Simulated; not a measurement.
# LaPt2Si2, PBE: a self-consistent calculation at fixed positions

Program: an electronic-structure code (development build), plane waves with its own PAW datasets. The cell is a known structure type with other elements put in, then strained and with its atoms displaced. It was generated, and needn't be a real material.

## Input

Lengths are in Å, energies in eV and positions fractional. Keys for the starting density, mixing and convergence are left out.

```yaml
crystal:
  lattice:
    - [-0.094476, 4.351428, -0.054303]
    - [4.266247, -0.094476, -0.093666]
    - [2.196327, 2.192505, -5.184763]
  atoms:
    - { symbol: La, position: [0.98149, 0.996921, 0.001562] }
    - { symbol: Pt, position: [0.761674, 0.220143, 0.487315] }
    - { symbol: Pt, position: [0.257053, 0.748385, 0.511491] }
    - { symbol: Si, position: [0.381631, 0.384563, 0.240228] }
    - { symbol: Si, position: [0.643408, 0.624468, 0.73999] }
kpoints:
  mp_grid: { grid: [5, 5, 4], shift: [0.0, 0.5, 0.0] }
magnetization:
  spin_polarized: false
scf:
  occupations: { method: fermi_dirac }
  lower_state_search: "off"
hamiltonian:
  pseudopotentials: { kind: paw }
  xc: pbe
basis:
  ecutwfc: 420
```

## Result

- Free energy: -32572.6657 eV per cell, -6514.5331 eV per atom (its zero depends on the PAW datasets)
- Energy extrapolated to zero smearing: -32572.6134 eV per cell
- Valence electrons: 55
- k-points at the start of the run: 51
- Spin: not polarised

Electrons near each atom are the smooth valence density's integral over a sphere (radii in Å: La 1.40, Pt 1.40, Si 1.40). The spheres may overlap, only waves up to 11 Å⁻¹ are summed, and the values aren't ionic charges.

| Atom | Electrons |
|---|---|
| La 1 | 8.21 |
| Pt 2 | 17.15 |
| Pt 3 | 17.13 |
| Si 4 | 3.55 |
| Si 5 | 3.70 |

Long-wave Fourier components of the smooth valence density, as its integral over the cell times exp(-iG·r), in electrons:

| h k l | d, Å | Re | Im |
|---|---|---|---|
| 0 0 1 | 5.106 | -22.4 | -0.18 |
| 1 0 1 | 4.038 | 4.73 | 0.62 |
| 0 1 1 | 3.995 | -1.11 | -0.48 |
| 1 0 0 | 3.962 | 3.63 | 0.88 |
| 0 1 0 | 3.871 | 5.36 | 0.42 |
| 1 -1 0 | 3.113 | -15.5 | 3.84 |
| 1 1 1 | 2.977 | -15.5 | -0.57 |
| 0 1 2 | 2.719 | 9.06 | 0.60 |
| 1 0 2 | 2.715 | 1.60 | 0.51 |
| 1 -1 -1 | 2.674 | 21.8 | -2.72 |
| 1 0 -1 | 2.646 | 2.31 | 0.36 |
| 1 -1 1 | 2.642 | 22.0 | -2.67 |
| 1 1 2 | 2.628 | 21.4 | 1.24 |
| 0 1 -1 | 2.603 | 3.59 | -0.02 |

This state isn't known to be the ground state.
